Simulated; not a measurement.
# CaBa2Ge2, a composed functional: a self-consistent calculation at fixed positions

Program: an electronic-structure code (development build), plane waves with its own PAW datasets. The cell is a known structure type with other elements put in, at an estimated volume. It was generated, and needn't be a real material.

## Input

Lengths are in Å, energies in eV and positions fractional. Keys for the starting density, mixing and convergence are left out.

```yaml
crystal:
  lattice:
    - [-2.281354, 3.651896, 4.702746]
    - [4.562709, 0.0, 0.0]
    - [2.281354, 3.651896, -4.702746]
  atoms:
    - { symbol: Ca, position: [0.0, 0.0, 0.0] }
    - { symbol: Ba, position: [0.72021, 0.22021, 0.27979] }
    - { symbol: Ba, position: [0.27979, 0.77979, 0.72021] }
    - { symbol: Ge, position: [0.7016, 0.5, 0.7016] }
    - { symbol: Ge, position: [0.2984, 0.5, 0.2984] }
kpoints:
  mp_grid: { grid: [3, 5, 3], shift: [0.0, 0.5, 0.0] }
magnetization:
  spin_polarized: false
scf:
  occupations: { method: fermi_dirac }
  lower_state_search: "off"
hamiltonian:
  pseudopotentials: { kind: paw }
  xc: { exchange: r2scan, correlation: pbe }
basis:
  ecutwfc: 500
```

## Result

- Free energy: -22356.5181 eV per cell, -4471.3036 eV per atom (its zero depends on the PAW datasets)
- Energy extrapolated to zero smearing: -22356.4925 eV per cell
- Valence electrons: 58
- k-points at the start of the run: 16
- Spin: not polarised

Electrons near each atom are the smooth valence density's integral over a sphere (radii in Å: Ca 1.40, Ba 1.40, Ge 1.40). The spheres may overlap, only waves up to 11 Å⁻¹ are summed, and the values aren't ionic charges.

| Atom | Electrons |
|---|---|
| Ca 1 | 8.46 |
| Ba 2 | 7.38 |
| Ba 3 | 7.38 |
| Ge 4 | 12.86 |
| Ge 5 | 12.86 |

Long-wave Fourier components of the smooth valence density, as its integral over the cell times exp(-iG·r), in electrons:

| h k l | d, Å | Re | Im |
|---|---|---|---|
| 0 0 1 | 5.769 | -2.15 | 0.00 |
| 1 0 0 | 5.769 | -2.15 | 0.00 |
| 1 0 -1 | 4.703 | 20.0 | 0.00 |
| 0 1 0 | 4.105 | -13.9 | 0.00 |
| 1 -1 -1 | 4.105 | -13.9 | 0.00 |
| 0 1 1 | 3.870 | 3.18 | 0.00 |
| 1 -1 0 | 3.870 | 3.18 | 0.00 |
| 1 0 1 | 3.652 | -2.66 | 0.00 |
| 0 1 -1 | 2.988 | 17.7 | 0.00 |
| 1 1 0 | 2.988 | 17.7 | 0.00 |
| 1 -1 -2 | 2.988 | 17.7 | 0.00 |
| 2 -1 -1 | 2.988 | 17.7 | 0.00 |
| 0 0 2 | 2.884 | -16.1 | 0.00 |
| 2 0 0 | 2.884 | -16.1 | 0.00 |

This state isn't known to be the ground state.
